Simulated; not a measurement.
# H2Al2Sr, PBE: a self-consistent calculation at fixed positions

Program: an electronic-structure code (development build), plane waves with its own PAW datasets. The cell matches entry 1521079 of the Crystallography Open Database, at 1.040 times its volume per atom.

## Input

Lengths are in Å, energies in eV and positions fractional. Keys for the starting density, mixing and convergence are left out.

```yaml
crystal:
  lattice:
    - [2.292825, 3.971285, 0.0]
    - [-2.292825, 3.971285, 0.0]
    - [0.0, 0.0, 4.784366]
  atoms:
    - { symbol: H, position: [0.3333, 0.3334, 0.0976] }
    - { symbol: H, position: [0.6667, 0.6666, 0.9024] }
    - { symbol: Al, position: [0.3333, 0.3334, 0.4589] }
    - { symbol: Al, position: [0.6667, 0.6666, 0.5411] }
    - { symbol: Sr, position: [0.0, 0.0, 0.0] }
kpoints:
  mp_grid: { grid: [5, 5, 4], shift: [0.0, 0.0, 0.5] }
magnetization:
  spin_polarized: false
scf:
  occupations: { method: fermi_dirac }
  lower_state_search: "off"
hamiltonian:
  pseudopotentials: { kind: paw }
  xc: pbe
basis:
  ecutwfc: 420
```

## Result

- Free energy: -4652.4417 eV per cell, -930.4883 eV per atom (its zero depends on the PAW datasets)
- Energy extrapolated to zero smearing: -4652.4340 eV per cell
- Valence electrons: 18
- k-points at the start of the run: 30
- Spin: not polarised

Electrons near each atom are the smooth valence density's integral over a sphere (radii in Å: H 0.66, Al 1.40, Sr 1.40). The spheres may overlap, only waves up to 11 Å⁻¹ are summed, and the values aren't ionic charges.

| Atom | Electrons |
|---|---|
| H 1 | 0.66 |
| H 2 | 0.66 |
| Al 3 | 2.14 |
| Al 4 | 2.14 |
| Sr 5 | 8.00 |

Long-wave Fourier components of the smooth valence density, as its integral over the cell times exp(-iG·r), in electrons:

| h k l | d, Å | Re | Im |
|---|---|---|---|
| 0 0 1 | 4.784 | 5.18 | 0.00 |
| 0 1 0 | 3.971 | 4.03 | 0.00 |
| 1 1 0 | 3.971 | 4.03 | 0.00 |
| 1 0 0 | 3.971 | 4.03 | 0.00 |
| 0 1 1 | 3.056 | 3.61 | 0.00 |
| 0 1 -1 | 3.056 | 5.62 | 0.00 |
| 1 1 1 | 3.056 | 5.62 | 0.00 |
| 1 1 -1 | 3.056 | 3.61 | 0.00 |
| 1 0 1 | 3.056 | 3.61 | 0.00 |
| 1 0 -1 | 3.056 | 5.62 | 0.00 |
| 0 0 2 | 2.392 | 4.02 | 0.00 |
| 1 2 0 | 2.293 | 4.14 | 0.00 |
| 1 -1 0 | 2.293 | 4.14 | 0.00 |
| 2 1 0 | 2.293 | 4.14 | 0.00 |

This state isn't known to be the ground state.
